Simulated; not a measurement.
# CdCrF6, PBE with spin-orbit coupling: a self-consistent calculation at fixed positions

Program: an electronic-structure code (development build), plane waves with its own PAW datasets. The cell is strained, with displaced atoms. It was generated, and needn't be a real material.

## Input

Lengths are in Å, energies in eV and positions fractional. Keys for the starting density, mixing and convergence are left out.

```yaml
crystal:
  lattice:
    - [2.781772, 4.513235, -0.110601]
    - [-2.679789, 4.454354, -0.030726]
    - [-0.106902, -3.063675, 4.706268]
  atoms:
    - { symbol: Cd, position: [0.485616, 0.535844, 0.478375] }
    - { symbol: Cr, position: [0.074884, 0.94948, 0.015724], spin: 3, spin_axis: [0.52458, 0.8511, -0.02086] }
    - { symbol: F, position: [0.215942, 0.668122, 0.789842] }
    - { symbol: F, position: [0.895708, 0.17195, 0.674284] }
    - { symbol: F, position: [0.624839, 0.907434, 0.812319] }
    - { symbol: F, position: [0.76043, 0.412478, 0.214532] }
    - { symbol: F, position: [0.070493, 0.81823, 0.229971] }
    - { symbol: F, position: [0.377371, 0.113939, 0.252496] }
kpoints:
  mp_grid: { grid: [4, 4, 4], shift: [0.0, 0.5, 0.0] }
magnetization:
  noncollinear: true
  spin_orbit: true
scf:
  occupations: { method: fermi_dirac }
hamiltonian:
  pseudopotentials: { kind: paw_fr }
  xc: pbe
basis:
  ecutwfc: 420
```

## Result

- Free energy: -16484.5309 eV per cell, -2060.5664 eV per atom (its zero depends on the PAW datasets)
- Energy extrapolated to zero smearing: -16484.4643 eV per cell
- Valence electrons: 76
- k-points at the start of the run: 64
- Spin: spinor wavefunctions
- Total spin moment of the cell: about (1.1, -0.3, -1.6) μB

Electrons near each atom are the smooth valence density's integral over a sphere (radii in Å: Cd 1.40, Cr 1.40, F 0.96). The spheres may overlap, only waves up to 11 Å⁻¹ are summed, and the values aren't ionic charges. The spin moments are the program's own, under a smooth weight round each atom that overlaps its neighbours', so an atom can show some of a neighbour's spin and they needn't add up to the total.

| Atom | Electrons | Spin moment (x, y, z), μB |
|---|---|---|
| Cd 1 | 18.63 | 0.00, 0.00, 0.00 |
| Cr 2 | 15.59 | 1.00, -0.24, -1.44 |
| F 3 | 6.81 | 0.18, -0.04, -0.25 |
| F 4 | 6.62 | 0.00, 0.00, 0.00 |
| F 5 | 6.67 | 0.02, -0.01, -0.03 |
| F 6 | 6.63 | -0.01, 0.00, 0.01 |
| F 7 | 6.78 | 0.16, -0.04, -0.23 |
| F 8 | 6.73 | 0.12, -0.03, -0.17 |

Long-wave Fourier components of the smooth valence density, as its integral over the cell times exp(-iG·r), in electrons:

| h k l | d, Å | Re | Im |
|---|---|---|---|
| 0 0 1 | 4.656 | -1.96 | -4.45 |
| 1 0 0 | 4.405 | -2.87 | -4.76 |
| 0 1 0 | 4.397 | 1.86 | 8.51 |
| 1 1 -1 | 4.306 | -2.37 | 3.14 |
| 1 0 -1 | 3.982 | 25.0 | -5.08 |
| 0 1 -1 | 3.836 | 27.7 | 1.40 |
| 1 1 0 | 3.719 | 30.4 | -2.82 |
| 0 1 1 | 2.798 | 16.1 | 7.29 |
| 1 1 -2 | 2.797 | 22.4 | 1.96 |
| 1 0 1 | 2.750 | 15.2 | -2.11 |
| 1 -1 0 | 2.729 | 7.71 | -5.06 |
| 2 1 -1 | 2.645 | 8.08 | -6.89 |
| 1 2 -1 | 2.597 | -0.38 | -1.40 |
| 1 0 -2 | 2.448 | -9.34 | 7.21 |

This state isn't known to be the ground state.
